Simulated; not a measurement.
# Li6Cr2, PBE: a self-consistent calculation at fixed positions

Program: an electronic-structure code (development build), plane waves with its own PAW datasets. The cell is a known structure type with other elements put in, at an estimated volume. It was generated, and needn't be a real material.

## Input

Lengths are in Å, energies in eV and positions fractional. Keys for the starting density, mixing and convergence are left out.

```yaml
crystal:
  lattice:
    - [0.0, 6.10072665, 6.10072665]
    - [3.05036333, 0.0, 3.05036333]
    - [3.05036333, 3.05036333, 0.0]
  atoms:
    - { symbol: Li, position: [0.25, 0.5, 0.5] }
    - { symbol: Li, position: [0.75, 0.5, 0.5] }
    - { symbol: Cr, position: [0.0, 0.0, 0.0], spin: 3.0 }
    - { symbol: Cr, position: [0.5, 0.0, 0.0], spin: -3.0 }
    - { symbol: Li, position: [0.125, 0.25, 0.25] }
    - { symbol: Li, position: [0.625, 0.25, 0.25] }
    - { symbol: Li, position: [0.375, 0.75, 0.75] }
    - { symbol: Li, position: [0.875, 0.75, 0.75] }
kpoints:
  mp_grid: { grid: [3, 5, 5], shift: [0.0, 0.5, 0.5] }
magnetization:
  spin_polarized: true
scf:
  occupations: { method: fermi_dirac }
hamiltonian:
  pseudopotentials: { kind: paw }
  xc: pbe
basis:
  ecutwfc: 420
```

## Result

- Free energy: -7979.8008 eV per cell, -997.4751 eV per atom (its zero depends on the PAW datasets)
- Energy extrapolated to zero smearing: -7979.7309 eV per cell
- Valence electrons: 46
- k-points at the start of the run: 24
- Spin: collinear
- Total spin moment of the cell: about 0.0 μB

Electrons near each atom are the smooth valence density's integral over a sphere (radii in Å: Li 1.40, Cr 1.40). The spheres may overlap, only waves up to 11 Å⁻¹ are summed, and the values aren't ionic charges. The spin moments are the program's own, from other spheres that don't overlap.

| Atom | Electrons | Spin moment, μB |
|---|---|---|
| Li 1 | 2.83 | 0.00 |
| Li 2 | 2.83 | 0.00 |
| Cr 3 | 12.98 | 3.71 |
| Cr 4 | 12.98 | -3.71 |
| Li 5 | 2.95 | 0.01 |
| Li 6 | 2.95 | -0.01 |
| Li 7 | 2.95 | -0.01 |
| Li 8 | 2.95 | 0.01 |

Long-wave Fourier components of the smooth valence density, as its integral over the cell times exp(-iG·r), in electrons:

| h k l | d, Å | Re | Im |
|---|---|---|---|
| 0 1 0 | 3.522 | 16.5 | 0.00 |
| 0 0 1 | 3.522 | 16.5 | 0.00 |
| 2 1 1 | 3.522 | 16.5 | 0.00 |
| 2 0 0 | 3.522 | 16.5 | 0.00 |
| 0 1 1 | 3.050 | 15.1 | 0.00 |
| 2 0 1 | 3.050 | 15.1 | 0.00 |
| 2 1 0 | 3.050 | 15.1 | 0.00 |
| 2 2 1 | 2.157 | 23.7 | 0.00 |
| 0 1 -1 | 2.157 | 23.7 | 0.00 |
| 2 1 2 | 2.157 | 23.7 | 0.00 |
| 2 0 -1 | 2.157 | 23.7 | 0.00 |
| 2 -1 0 | 2.157 | 23.7 | 0.00 |
| 4 1 1 | 2.157 | 23.7 | 0.00 |
| 2 2 0 | 1.839 | 9.36 | 0.00 |

This state isn't known to be the ground state.
